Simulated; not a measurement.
# TbO2H2, r2SCAN: a self-consistent calculation at fixed positions

Program: an electronic-structure code (development build), plane waves with its own PAW datasets. The system is an isolated atom, molecule or cluster in a periodic box.

## Input

Lengths are in Å, energies in eV and positions fractional. Keys for the starting density, mixing and convergence are left out.

```yaml
crystal:
  lattice:
    - [11.333631, 0.0, 0.0]
    - [0.0, 10.764829, 0.0]
    - [0.0, 0.0, 11.60269]
  atoms:
    - { symbol: Tb, position: [0.539086333, 0.613555302, 0.571402888] }
    - { symbol: O, position: [0.632949813, 0.536617769, 0.388786257] }
    - { symbol: H, position: [0.605021042, 0.454971043, 0.358538529] }
    - { symbol: O, position: [0.37689544, 0.462603669, 0.641461471] }
    - { symbol: H, position: [0.367050187, 0.386444698, 0.587655987] }
kpoints:
  mp_grid: { grid: [1, 1, 1], shift: [0.0, 0.0, 0.0] }
magnetization:
  spin_polarized: false
scf:
  occupations: { method: gaussian, width: 0.0539 }
hamiltonian:
  pseudopotentials: { kind: paw }
  xc: r2scan
basis:
  ecutwfc: 500
```

## Result

- Free energy: -11118.4907 eV per cell, -2223.6981 eV per atom (its zero depends on the PAW datasets)
- Energy extrapolated to zero smearing: -11118.4629 eV per cell
- Valence electrons: 33
- k-points at the start of the run: 1
- Spin: not polarised

Electrons near each atom are the smooth valence density's integral over a sphere (radii in Å: Tb 1.40, O 0.95, H 0.66). The spheres may overlap, only waves up to 11 Å⁻¹ are summed, and the values aren't ionic charges.

| Atom | Electrons |
|---|---|
| Tb 1 | 16.69 |
| O 2 | 5.72 |
| H 3 | 0.98 |
| O 4 | 5.67 |
| H 5 | 0.90 |

Long-wave Fourier components of the smooth valence density, as its integral over the cell times exp(-iG·r), in electrons:

| h k l | d, Å | Re | Im |
|---|---|---|---|
| 0 0 1 | 11.603 | -25.9 | 8.19 |
| 1 0 0 | 11.334 | -27.0 | 4.38 |
| 0 1 0 | 10.765 | -27.1 | 10.5 |
| 1 0 1 | 8.107 | 26.9 | -12.0 |
| 1 0 -1 | 8.107 | 16.1 | 3.33 |
| 0 1 1 | 7.891 | 18.5 | -15.5 |
| 0 1 -1 | 7.891 | 23.5 | -3.44 |
| 1 1 0 | 7.805 | 16.7 | -13.3 |
| 1 -1 0 | 7.805 | 26.7 | 6.67 |
| 1 1 1 | 6.476 | -15.7 | 16.5 |
| 1 1 -1 | 6.476 | -10.7 | 8.09 |
| 1 -1 1 | 6.476 | -29.4 | 1.54 |
| 1 -1 -1 | 6.476 | -12.7 | -12.7 |
| 0 0 2 | 5.801 | 9.82 | -12.2 |

This state isn't known to be the ground state.
